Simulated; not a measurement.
# FeGe2, PBE: a self-consistent calculation at fixed positions

Program: an electronic-structure code (development build), plane waves with its own PAW datasets. The cell is a known structure type with other elements put in, at an estimated volume. It was generated, and needn't be a real material.

## Input

Lengths are in Å, energies in eV and positions fractional. Keys for the starting density, mixing and convergence are left out.

```yaml
crystal:
  lattice:
    - [2.782272, 0.0, 0.0]
    - [0.0, 2.782272, 0.0]
    - [0.0, 0.0, 5.254253]
  atoms:
    - { symbol: Fe, position: [0.0, 0.0, 0.0] }
    - { symbol: Ge, position: [0.5, 0.5, 0.25] }
    - { symbol: Ge, position: [0.5, 0.5, 0.75] }
kpoints:
  mp_grid: { grid: [6, 6, 4], shift: [0.0, 0.0, 0.5] }
magnetization:
  spin_polarized: false
scf:
  occupations: { method: fermi_dirac, width: 0.0451 }
  lower_state_search: "off"
hamiltonian:
  pseudopotentials: { kind: paw }
  xc: pbe
basis:
  ecutwfc: 420
```

## Result

- Free energy: -13069.9995 eV per cell, -4356.6665 eV per atom (its zero depends on the PAW datasets)
- Energy extrapolated to zero smearing: -13069.9890 eV per cell
- Valence electrons: 44
- k-points at the start of the run: 20
- Spin: not polarised

Electrons near each atom are the smooth valence density's integral over a sphere (radii in Å: Fe 1.40, Ge 1.40). The spheres may overlap, only waves up to 11 Å⁻¹ are summed, and the values aren't ionic charges.

| Atom | Electrons |
|---|---|
| Fe 1 | 16.62 |
| Ge 2 | 13.44 |
| Ge 3 | 13.44 |

Long-wave Fourier components of the smooth valence density, as the integral over the cell of the density times exp(-iG·r), in electrons:

| h k l | d, Å | Re | Im |
|---|---|---|---|
| 0 0 1 | 5.254 | 14.2 | 0.00 |
| 0 1 0 | 2.782 | -7.44 | 0.00 |
| 1 0 0 | 2.782 | -7.44 | 0.00 |
| 0 0 2 | 2.627 | -7.23 | 0.00 |
| 0 1 1 | 2.459 | 10.1 | 0.00 |
| 0 1 -1 | 2.459 | 10.1 | 0.00 |
| 1 0 1 | 2.459 | 10.1 | 0.00 |
| 1 0 -1 | 2.459 | 10.1 | 0.00 |
| 1 1 0 | 1.967 | 22.7 | 0.00 |
| 1 -1 0 | 1.967 | 22.7 | 0.00 |
| 0 1 2 | 1.910 | 22.0 | 0.00 |
| 0 1 -2 | 1.910 | 22.0 | 0.00 |
| 1 0 2 | 1.910 | 22.0 | 0.00 |
| 1 0 -2 | 1.910 | 22.0 | 0.00 |

This state isn't known to be the ground state. Spin polarisation was switched off, and a magnetic state may lie much lower.
